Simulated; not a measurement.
# Gd8Zn4Si4, PBE: a self-consistent calculation at fixed positions

Program: an electronic-structure code (development build), plane waves with its own PAW datasets. The cell is a known structure type with other elements put in, then strained and with its atoms displaced. It was generated, and needn't be a real material.

## Input

Lengths are in Å, energies in eV and positions fractional. Keys for the starting density, mixing and convergence are left out.

```yaml
crystal:
  lattice:
    - [4.923718, 0.013864, -0.003509]
    - [-2.449852, 4.25655, -0.037874]
    - [-0.013589, -0.177217, 19.18706]
  atoms:
    - { symbol: Gd, position: [0.303832, 0.675318, 0.047515] }
    - { symbol: Gd, position: [0.67851, 0.351046, 0.966909] }
    - { symbol: Zn, position: [0.010393, 0.014836, 0.38885] }
    - { symbol: Zn, position: [0.031132, 0.00925, 0.608948] }
    - { symbol: Gd, position: [0.29748, 0.658094, 0.546044] }
    - { symbol: Gd, position: [0.656742, 0.330067, 0.453461] }
    - { symbol: Zn, position: [0.003213, 0.032126, 0.138168] }
    - { symbol: Zn, position: [0.968925, 0.997422, 0.856746] }
    - { symbol: Si, position: [0.322535, 0.669452, 0.877941] }
    - { symbol: Si, position: [0.639956, 0.295187, 0.131096] }
    - { symbol: Gd, position: [0.369171, 0.697404, 0.706702] }
    - { symbol: Gd, position: [0.709788, 0.38807, 0.286253] }
    - { symbol: Gd, position: [0.306841, 0.643333, 0.205715] }
    - { symbol: Gd, position: [0.668554, 0.344153, 0.792536] }
    - { symbol: Si, position: [0.304567, 0.67847, 0.376829] }
    - { symbol: Si, position: [0.650575, 0.32184, 0.621927] }
kpoints:
  mp_grid: { grid: [4, 4, 1], shift: [0.0, 0.5, 0.0] }
magnetization:
  spin_polarized: false
scf:
  occupations: { method: fermi_dirac }
  lower_state_search: "off"
hamiltonian:
  pseudopotentials: { kind: paw }
  xc: pbe
basis:
  ecutwfc: 420
```

## Result

- Free energy: -90425.0784 eV per cell, -5651.5674 eV per atom (its zero depends on the PAW datasets)
- Energy extrapolated to zero smearing: -90421.9997 eV per cell
- Valence electrons: 208
- k-points at the start of the run: 8
- Spin: not polarised

Electrons near each atom are the smooth valence density's integral over a sphere (radii in Å: Gd 1.40, Zn 1.40, Si 1.40). The spheres may overlap, only waves up to 11 Å⁻¹ are summed, and the values aren't ionic charges.

| Atom | Electrons |
|---|---|
| Gd 1 | 15.95 |
| Gd 2 | 15.89 |
| Zn 3 | 11.11 |
| Zn 4 | 11.14 |
| Gd 5 | 15.94 |
| Gd 6 | 15.92 |
| Zn 7 | 11.15 |
| Zn 8 | 11.09 |
| Si 9 | 3.03 |
| Si 10 | 3.18 |
| Gd 11 | 15.90 |
| Gd 12 | 15.91 |
| Gd 13 | 15.98 |
| Gd 14 | 15.92 |
| Si 15 | 3.10 |
| Si 16 | 3.12 |

Long-wave Fourier components of the smooth valence density, as its integral over the cell times exp(-iG·r), in electrons:

| h k l | d, Å | Re | Im |
|---|---|---|---|
| 0 0 1 | 19.185 | -2.27 | -1.82 |
| 0 0 2 | 9.592 | -0.99 | -4.31 |
| 0 0 3 | 6.395 | -8.31 | -2.40 |
| 0 0 4 | 4.796 | 6.10 | -2.24 |
| 1 0 0 | 4.274 | -10.2 | -1.38 |
| 0 1 0 | 4.263 | -22.1 | 0.53 |
| 1 -1 0 | 4.253 | -21.1 | -2.36 |
| 1 0 -1 | 4.181 | -0.21 | 9.98 |
| 0 1 -1 | 4.178 | -1.07 | -6.66 |
| 1 0 1 | 4.163 | -3.22 | -2.75 |
| 1 -1 1 | 4.160 | -4.71 | 3.80 |
| 1 -1 -1 | 4.146 | -3.23 | 0.50 |
| 0 1 1 | 4.145 | -6.38 | 6.20 |
| 0 1 -2 | 3.923 | -32.0 | -1.15 |

This state isn't known to be the ground state.
